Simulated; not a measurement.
# Pd2SnMn, a composed functional: a self-consistent calculation at fixed positions

Program: an electronic-structure code (development build), plane waves with its own PAW datasets. The cell matches entry 1538726 of the Crystallography Open Database, at 1.020 times its volume per atom.

## Input

Lengths are in Å, energies in eV and positions fractional. Keys for the starting density, mixing and convergence are left out.

```yaml
crystal:
  lattice:
    - [0.0, 3.21260725, 3.21260725]
    - [3.21260725, 0.0, 3.21260725]
    - [3.21260725, 3.21260725, 0.0]
  atoms:
    - { symbol: Pd, position: [0.5, 0.5, 0.5], spin: 1.0 }
    - { symbol: Sn, position: [0.75, 0.75, 0.75], spin: 0.0 }
    - { symbol: Mn, position: [0.25, 0.25, 0.25], spin: 4.5 }
    - { symbol: Pd, position: [0.0, 0.0, 0.0], spin: 1.0 }
kpoints:
  mp_grid: { grid: [3, 3, 3], shift: [0, 0, 0] }
magnetization:
  spin_polarized: true
scf:
  occupations: { method: fermi_dirac }
hamiltonian:
  pseudopotentials: { kind: paw }
  xc:
    exchange: pbe
    correlation: pbe
    exx: [{ coeff: 0.193, omega: 0.873 }, { coeff: 0.093 }]
basis:
  ecutwfc: 420
```

## Result

The hybrid ran on the mesh above. Its free energy and density were then corrected to a 5×5×5 mesh, by adding the change that a PBE run showed between the two meshes.

- Free energy: -23876.8812 eV per cell, -5969.2203 eV per atom (its zero depends on the PAW datasets)
- Valence electrons: 65
- k-points at the start of the run: 4
- Spin: collinear
- Total spin moment of the cell: about 4.3 μB

Electrons near each atom are the smooth valence density's integral over a sphere (radii in Å: Pd 1.40, Sn 1.40, Mn 1.40). The spheres may overlap, only waves up to 11 Å⁻¹ are summed, and the values aren't ionic charges. The spin moments are the program's own, from other spheres that don't overlap.

| Atom | Electrons | Spin moment, μB |
|---|---|---|
| Pd 1 | 17.41 | 0.13 |
| Sn 2 | 12.34 | -0.03 |
| Mn 3 | 14.04 | 4.38 |
| Pd 4 | 17.41 | 0.13 |

Long-wave Fourier components of the smooth valence density, as its integral over the cell times exp(-iG·r), in electrons:

| h k l | d, Å | Re | Im |
|---|---|---|---|
| 0 0 1 | 3.710 | 0.00 | -1.98 |
| 0 1 0 | 3.710 | 0.00 | -1.98 |
| 1 0 0 | 3.710 | 0.00 | -1.98 |
| 1 1 1 | 3.710 | 0.00 | 1.98 |
| 0 1 1 | 3.213 | 5.28 | 0.00 |
| 1 0 1 | 3.213 | 5.28 | 0.00 |
| 1 1 0 | 3.213 | 5.28 | 0.00 |
| 0 1 -1 | 2.272 | 32.2 | 0.00 |
| 1 0 -1 | 2.272 | 32.2 | 0.00 |
| 1 -1 0 | 2.272 | 32.2 | 0.00 |
| 1 1 2 | 2.272 | 32.2 | 0.00 |
| 1 2 1 | 2.272 | 32.2 | 0.00 |
| 2 1 1 | 2.272 | 32.2 | 0.00 |
| 0 2 1 | 1.937 | 0.00 | 2.31 |

This state isn't known to be the ground state.
